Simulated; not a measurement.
# FeI2, a composed functional +U: a self-consistent calculation at fixed positions

Program: an electronic-structure code (development build), plane waves with its own PAW datasets. The cell is a known structure type with other elements put in, at an estimated volume. It was generated, and needn't be a real material.

## Input

Lengths are in Å, energies in eV and positions fractional. Keys for the starting density, mixing and convergence are left out.

```yaml
crystal:
  lattice:
    - [4.19132, 0.0, 0.0]
    - [-2.09566, 3.629792, 0.0]
    - [0.0, 0.0, 6.914789]
  atoms:
    - { symbol: Fe, position: [0.0, 0.0, 0.0] }
    - { symbol: I, position: [0.33333, 0.66667, 0.25] }
    - { symbol: I, position: [0.66667, 0.33333, 0.75] }
kpoints:
  mp_grid: { grid: [5, 5, 3], shift: [0.0, 0.0, 0.5] }
magnetization:
  spin_polarized: false
scf:
  occupations: { method: fermi_dirac, width: 0.0182 }
  lower_state_search: "off"
hamiltonian:
  pseudopotentials: { kind: paw }
  xc:
    exchange: { pbe: { weight: 1.0, kappa: 0.928, mu: 0.2657 } }
    correlation: pbe
  hubbard:
    projectors: all-electron-ortho-atomic
    sites: [{ species: Fe, l: d, u_eff: 3.16 }]
basis:
  ecutwfc: 420
```

## Result

- Free energy: -19611.5708 eV per cell, -6537.1903 eV per atom (its zero depends on the PAW datasets)
- Energy extrapolated to zero smearing: -19611.5708 eV per cell
- Valence electrons: 50
- k-points at the start of the run: 12
- Spin: not polarised

Electrons near each atom are the smooth valence density's integral over a sphere (radii in Å: Fe 1.40, I 1.40). The spheres may overlap, only waves up to 11 Å⁻¹ are summed, and the values aren't ionic charges.

| Atom | Electrons |
|---|---|
| Fe 1 | 14.91 |
| I 2 | 15.03 |
| I 3 | 15.03 |

Eigenvalues of the Hubbard occupation matrices (for one spin):

- Fe 1 3d: 0.19 0.19 0.99 0.99 0.99

Long-wave Fourier components of the smooth valence density, as its integral over the cell times exp(-iG·r), in electrons:

| h k l | d, Å | Re | Im |
|---|---|---|---|
| 0 0 1 | 6.915 | 14.8 | 0.00 |
| 0 1 0 | 3.630 | 0.78 | 0.00 |
| 1 0 0 | 3.630 | 0.78 | 0.00 |
| 1 -1 0 | 3.630 | 0.78 | 0.00 |
| 0 0 2 | 3.457 | -10.4 | 0.00 |
| 0 1 1 | 3.214 | 30.2 | 0.00 |
| 0 1 -1 | 3.214 | -6.77 | 0.00 |
| 1 0 1 | 3.214 | -6.77 | 0.00 |
| 1 0 -1 | 3.214 | 30.2 | 0.00 |
| 1 -1 1 | 3.214 | 30.2 | 0.00 |
| 1 -1 -1 | 3.214 | -6.77 | 0.00 |
| 0 1 2 | 2.503 | 18.6 | 0.00 |
| 0 1 -2 | 2.503 | 18.6 | 0.00 |
| 1 0 2 | 2.503 | 18.6 | 0.00 |

This state isn't known to be the ground state.
